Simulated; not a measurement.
# S4K4F4, PBE: a self-consistent calculation at fixed positions

Program: an electronic-structure code (development build), plane waves with its own PAW datasets. The cell is a known structure type with other elements put in, then strained and with its atoms displaced. It was generated, and needn't be a real material.

## Input

Lengths are in Å, energies in eV and positions fractional. Keys for the starting density, mixing and convergence are left out.

```yaml
crystal:
  lattice:
    - [0.020091, 0.088058, 5.740153]
    - [5.166452, -5.224683, 2.808396]
    - [5.081579, 5.1599, -2.77193]
  atoms:
    - { symbol: S, position: [0.247244, 0.18454, 0.190894] }
    - { symbol: S, position: [0.55842, 0.191173, 0.808423] }
    - { symbol: S, position: [0.250944, 0.807476, 0.808992] }
    - { symbol: S, position: [0.938544, 0.810844, 0.193126] }
    - { symbol: K, position: [0.749184, 0.176562, 0.188331] }
    - { symbol: K, position: [0.057914, 0.183366, 0.806776] }
    - { symbol: K, position: [0.760726, 0.811982, 0.820822] }
    - { symbol: K, position: [0.436185, 0.809516, 0.185361] }
    - { symbol: F, position: [0.389158, 0.20951, 0.501675] }
    - { symbol: F, position: [0.397785, 0.502276, 0.793524] }
    - { symbol: F, position: [0.10219, 0.793452, 0.502319] }
    - { symbol: F, position: [0.102635, 0.495156, 0.204493] }
kpoints:
  mp_grid: { grid: [4, 3, 3], shift: [0.0, 0.5, 0.5] }
magnetization:
  spin_polarized: false
scf:
  occupations: { method: fermi_dirac }
  lower_state_search: "off"
hamiltonian:
  pseudopotentials: { kind: paw }
  xc: pbe
basis:
  ecutwfc: 420
```

## Result

- Free energy: -12988.4518 eV per cell, -1082.3710 eV per atom (its zero depends on the PAW datasets)
- Energy extrapolated to zero smearing: -12988.4192 eV per cell
- Valence electrons: 88
- k-points at the start of the run: 19
- Spin: not polarised

Electrons near each atom are the smooth valence density's integral over a sphere (radii in Å: S 1.32, K 1.40, F 0.96). The spheres may overlap, only waves up to 11 Å⁻¹ are summed, and the values aren't ionic charges.

| Atom | Electrons |
|---|---|
| S 1 | 5.06 |
| S 2 | 5.07 |
| S 3 | 5.08 |
| S 4 | 5.09 |
| K 5 | 7.96 |
| K 6 | 7.94 |
| K 7 | 7.96 |
| K 8 | 7.95 |
| F 9 | 6.50 |
| F 10 | 6.50 |
| F 11 | 6.50 |
| F 12 | 6.49 |

Long-wave Fourier components of the smooth valence density, as its integral over the cell times exp(-iG·r), in electrons:

| h k l | d, Å | Re | Im |
|---|---|---|---|
| 0 1 0 | 7.370 | 10.5 | 0.30 |
| 0 0 1 | 7.277 | 10.0 | 0.11 |
| 0 1 -1 | 5.234 | -0.14 | 1.16 |
| 0 1 1 | 5.124 | 0.05 | 0.35 |
| 1 0 0 | 5.098 | 0.77 | -12.9 |
| 1 1 0 | 5.022 | 0.41 | 13.2 |
| 1 0 -1 | 4.991 | -0.43 | 13.0 |
| 1 1 -1 | 4.968 | 0.09 | -13.1 |
| 0 2 0 | 3.685 | -24.3 | -0.73 |
| 1 -1 0 | 3.673 | 0.84 | 1.88 |
| 1 0 1 | 3.662 | -0.07 | 2.40 |
| 0 0 2 | 3.638 | -24.6 | -0.34 |
| 1 1 1 | 3.615 | -0.14 | -0.39 |
| 1 -1 -1 | 3.613 | -1.03 | -1.28 |

This state isn't known to be the ground state.
